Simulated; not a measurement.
# Ni6Se4Pb4, a composed functional: a self-consistent calculation at fixed positions

Program: an electronic-structure code (development build), plane waves with its own PAW datasets. The cell is a slab in vacuum. It was generated, and needn't be a real material.

## Input

Lengths are in Å, energies in eV and positions fractional. Keys for the starting density, mixing and convergence are left out.

```yaml
crystal:
  lattice:
    - [5.765423, 0.0, 0.0]
    - [-2.958396, -5.171286, 0.0]
    - [0.0, 0.0, 25.66149301]
  atoms:
    - { symbol: Ni, position: [0.290198, 0.229065, 0.47042893], spin: 2.0 }
    - { symbol: Ni, position: [0.623164, 0.882041, 0.6687644], spin: -2.0 }
    - { symbol: Ni, position: [0.738458, 0.275924, 0.47397013], spin: 2.0 }
    - { symbol: Ni, position: [0.124204, 0.902603, 0.65990029], spin: -2.0 }
    - { symbol: Ni, position: [0.175868, 0.452542, 0.38029102], spin: 2.0 }
    - { symbol: Ni, position: [0.477252, 0.075048, 0.56026304], spin: -2.0 }
    - { symbol: Se, position: [0.349308, 0.821158, 0.3312356], spin: 0.0 }
    - { symbol: Se, position: [0.673608, 0.505723, 0.52123979], spin: 0.0 }
    - { symbol: Se, position: [0.945283, 0.981106, 0.42258265], spin: 0.0 }
    - { symbol: Se, position: [0.24389, 0.703381, 0.5941823], spin: 0.0 }
    - { symbol: Pb, position: [0.626061, 0.386305, 0.37193077], spin: 0.0 }
    - { symbol: Pb, position: [0.950236, 0.046605, 0.56638688], spin: 0.0 }
    - { symbol: Pb, position: [0.280488, 0.766343, 0.48497432], spin: 0.0 }
    - { symbol: Pb, position: [0.609535, 0.410192, 0.65677134], spin: 0.0 }
kpoints:
  mp_grid: { grid: [4, 4, 1], shift: [0.5, 0.0, 0.0] }
magnetization:
  spin_polarized: true
scf:
  occupations: { method: fermi_dirac }
hamiltonian:
  pseudopotentials: { kind: paw }
  xc: { exchange: rpbe, correlation: none }
efield:
  axis: 3
  dipole_correction: true
  amplitude: 0.131
basis:
  ecutwfc: 420
```

## Result

- Free energy: -103704.7315 eV per cell, -7407.4808 eV per atom (its zero depends on the PAW datasets)
- Energy extrapolated to zero smearing: -103704.5473 eV per cell
- Valence electrons: 228
- k-points at the start of the run: 8
- Spin: collinear

Electrons near each atom are the smooth valence density's integral over a sphere (radii in Å: Ni 1.38, Se 1.40, Pb 1.40). The spheres may overlap, only waves up to 11 Å⁻¹ are summed, and the values aren't ionic charges. The spin moments are the program's own, from other spheres that don't overlap.

| Atom | Electrons | Spin moment, μB |
|---|---|---|
| Ni 1 | 17.80 | 0.13 |
| Ni 2 | 17.09 | -0.60 |
| Ni 3 | 17.94 | 0.05 |
| Ni 4 | 17.29 | -0.31 |
| Ni 5 | 17.33 | 0.60 |
| Ni 6 | 17.96 | -0.01 |
| Se 7 | 14.85 | 0.17 |
| Se 8 | 15.50 | 0.00 |
| Se 9 | 15.04 | 0.02 |
| Se 10 | 15.28 | -0.04 |
| Pb 11 | 11.87 | -0.01 |
| Pb 12 | 11.93 | 0.01 |
| Pb 13 | 12.04 | 0.00 |
| Pb 14 | 11.89 | 0.02 |

Long-wave Fourier components of the smooth valence density, as its integral over the cell times exp(-iG·r), in electrons:

| h k l | d, Å | Re | Im |
|---|---|---|---|
| 0 0 1 | 25.662 | -178 | 14.4 |
| 0 0 2 | 12.831 | 68.4 | -12.2 |
| 0 0 3 | 8.554 | 16.5 | -4.71 |
| 0 0 4 | 6.415 | -28.3 | 18.1 |
| 0 1 0 | 5.171 | 19.8 | -1.24 |
| 0 0 5 | 5.132 | -10.5 | -13.2 |
| 0 1 1 | 5.069 | -29.7 | 36.8 |
| 0 1 -1 | 5.069 | 4.58 | -11.4 |
| 1 -1 0 | 5.067 | -19.1 | -19.9 |
| 1 0 0 | 5.004 | -22.5 | -17.2 |
| 1 -1 1 | 4.971 | 26.7 | 23.2 |
| 1 -1 -1 | 4.971 | -0.29 | 14.5 |
| 1 0 1 | 4.912 | 1.39 | 4.79 |
| 1 0 -1 | 4.912 | 28.5 | 18.7 |

This state isn't known to be the ground state.
